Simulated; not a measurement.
# Bi4Fe4O12, PBE +U: a self-consistent calculation at fixed positions

Program: an electronic-structure code (development build), plane waves with its own PAW datasets. The cell matches entry 2102918 of the Crystallography Open Database, at 1.039 times its volume per atom.

## Input

Lengths are in Å, energies in eV and positions fractional. Keys for the starting density, mixing and convergence are left out.

```yaml
crystal:
  lattice:
    - [0.0, 3.28562766, 9.44162411]
    - [-2.84543179, -1.64281383, 9.44162411]
    - [2.84543179, -1.64281383, 9.44162411]
  atoms:
    - { symbol: Bi, position: [0.0, 0.0, 0.0] }
    - { symbol: Bi, position: [0.5, 0.5, 0.5] }
    - { symbol: Bi, position: [0.25, 0.25, 0.25] }
    - { symbol: Bi, position: [0.75, 0.75, 0.75] }
    - { symbol: Fe, position: [0.11144, 0.11144, 0.11144] }
    - { symbol: Fe, position: [0.61144, 0.61144, 0.61144] }
    - { symbol: Fe, position: [0.36144, 0.36144, 0.36144] }
    - { symbol: Fe, position: [0.86144, 0.86144, 0.86144] }
    - { symbol: O, position: [0.49472, 0.02752, 0.91092] }
    - { symbol: O, position: [0.99472, 0.52752, 0.41092] }
    - { symbol: O, position: [0.41092, 0.99472, 0.52752] }
    - { symbol: O, position: [0.91092, 0.49472, 0.02752] }
    - { symbol: O, position: [0.02752, 0.91092, 0.49472] }
    - { symbol: O, position: [0.52752, 0.41092, 0.99472] }
    - { symbol: O, position: [0.27752, 0.74472, 0.16092] }
    - { symbol: O, position: [0.77752, 0.24472, 0.66092] }
    - { symbol: O, position: [0.24472, 0.66092, 0.77752] }
    - { symbol: O, position: [0.74472, 0.16092, 0.27752] }
    - { symbol: O, position: [0.16092, 0.27752, 0.74472] }
    - { symbol: O, position: [0.66092, 0.77752, 0.24472] }
kpoints:
  mp_grid: { grid: [4, 4, 4], shift: [0.5, 0.5, 0.5] }
magnetization:
  spin_polarized: true
scf:
  occupations: { method: fermi_dirac }
hamiltonian:
  pseudopotentials: { kind: paw }
  xc: pbe
  hubbard:
    projectors: all-electron-ortho-atomic
    sites: [{ species: Fe, l: d, u_eff: 2.85 }]
basis:
  ecutwfc: 420
```

## Result

- Free energy: -74306.8237 eV per cell, -3715.3412 eV per atom (its zero depends on the PAW datasets)
- Energy extrapolated to zero smearing: -74306.8236 eV per cell
- Valence electrons: 196
- k-points at the start of the run: 32 (the crystal's symmetry wasn't imposed)
- Spin: collinear
- Total spin moment of the cell: about 0.0 μB

Electrons near each atom are the smooth valence density's integral over a sphere (radii in Å: Bi 1.40, Fe 1.40, O 0.95). The spheres may overlap, only waves up to 11 Å⁻¹ are summed, and the values aren't ionic charges. The spin moments are the program's own, from other spheres that don't overlap.

| Atom | Electrons | Spin moment, μB |
|---|---|---|
| Bi 1 | 12.53 | 0.00 |
| Bi 2 | 12.53 | 0.00 |
| Bi 3 | 12.53 | 0.00 |
| Bi 4 | 12.53 | 0.00 |
| Fe 5 | 15.61 | 3.77 |
| Fe 6 | 15.61 | 3.77 |
| Fe 7 | 15.61 | -3.77 |
| Fe 8 | 15.61 | -3.77 |
| O 9 | 5.63 | 0.05 |
| O 10 | 5.63 | 0.05 |
| O 11 | 5.63 | 0.05 |
| O 12 | 5.63 | 0.05 |
| O 13 | 5.63 | 0.05 |
| O 14 | 5.63 | 0.05 |
| O 15 | 5.63 | -0.05 |
| O 16 | 5.63 | -0.05 |
| O 17 | 5.63 | -0.05 |
| O 18 | 5.63 | -0.05 |
| O 19 | 5.63 | -0.05 |
| O 20 | 5.63 | -0.05 |

Long-wave Fourier components of the smooth valence density, as its integral over the cell times exp(-iG·r), in electrons:

| h k l | d, Å | Re | Im |
|---|---|---|---|
| 2 1 1 | 4.045 | -21.1 | -30.2 |
| 1 2 1 | 4.045 | -21.1 | -30.2 |
| 1 1 2 | 4.045 | -21.1 | -30.2 |
| 2 3 3 | 2.876 | 53.9 | 15.6 |
| 3 3 2 | 2.876 | 53.9 | 15.6 |
| 3 2 3 | 2.876 | 53.9 | 15.6 |
| 1 0 -1 | 2.845 | 53.7 | 0.00 |
| 1 -1 0 | 2.845 | 53.7 | 0.00 |
| 0 1 -1 | 2.845 | 53.7 | 0.00 |
| 3 2 1 | 2.437 | -15.7 | 14.0 |
| 3 1 2 | 2.437 | 15.7 | -14.0 |
| 1 3 2 | 2.437 | -15.7 | 14.0 |
| 1 2 3 | 2.437 | 15.7 | -14.0 |
| 2 3 1 | 2.437 | 15.7 | -14.0 |

This state isn't known to be the ground state.
